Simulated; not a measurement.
# AgEr, PBEsol: a self-consistent calculation at fixed positions

Program: an electronic-structure code (development build), plane waves with its own PAW datasets. The cell matches entry 1509303 of the Crystallography Open Database, at 0.974 times its volume per atom.

## Input

Lengths are in Å, energies in eV and positions fractional. Keys for the starting density, mixing and convergence are left out.

```yaml
crystal:
  lattice:
    - [3.542681, 0.0, 0.0]
    - [0.0, 3.542681, 0.0]
    - [0.0, 0.0, 3.542681]
  atoms:
    - { symbol: Ag, position: [0.0, 0.0, 0.0] }
    - { symbol: Er, position: [0.5, 0.5, 0.5] }
kpoints:
  mp_grid: { grid: [5, 5, 5], shift: [0.0, 0.0, 0.0] }
magnetization:
  spin_polarized: false
scf:
  occupations: { method: fermi_dirac }
  lower_state_search: "off"
hamiltonian:
  pseudopotentials: { kind: paw }
  xc: pbesol
basis:
  ecutwfc: 420
```

## Result

- Free energy: -19495.4491 eV per cell, -9747.7246 eV per atom (its zero depends on the PAW datasets)
- Energy extrapolated to zero smearing: -19495.1680 eV per cell
- Valence electrons: 41
- k-points at the start of the run: 10
- Spin: not polarised

Electrons near each atom are the smooth valence density's integral over a sphere (radii in Å: Ag 1.40, Er 1.40). The spheres may overlap, only waves up to 11 Å⁻¹ are summed, and the values aren't ionic charges.

| Atom | Electrons |
|---|---|
| Ag 1 | 18.17 |
| Er 2 | 20.04 |

Long-wave Fourier components of the smooth valence density, as its integral over the cell times exp(-iG·r), in electrons:

| h k l | d, Å | Re | Im |
|---|---|---|---|
| 0 0 1 | 3.543 | -1.95 | 0.00 |
| 0 1 0 | 3.543 | -1.95 | 0.00 |
| 1 0 0 | 3.543 | -1.95 | 0.00 |
| 0 1 1 | 2.505 | 23.6 | 0.00 |
| 0 1 -1 | 2.505 | 23.6 | 0.00 |
| 1 0 1 | 2.505 | 23.6 | 0.00 |
| 1 0 -1 | 2.505 | 23.6 | 0.00 |
| 1 1 0 | 2.505 | 23.6 | 0.00 |
| 1 -1 0 | 2.505 | 23.6 | 0.00 |
| 1 1 1 | 2.045 | -2.09 | 0.00 |
| 1 1 -1 | 2.045 | -2.09 | 0.00 |
| 1 -1 1 | 2.045 | -2.09 | 0.00 |
| 1 -1 -1 | 2.045 | -2.09 | 0.00 |
| 0 0 2 | 1.771 | 15.7 | 0.00 |

This state isn't known to be the ground state.
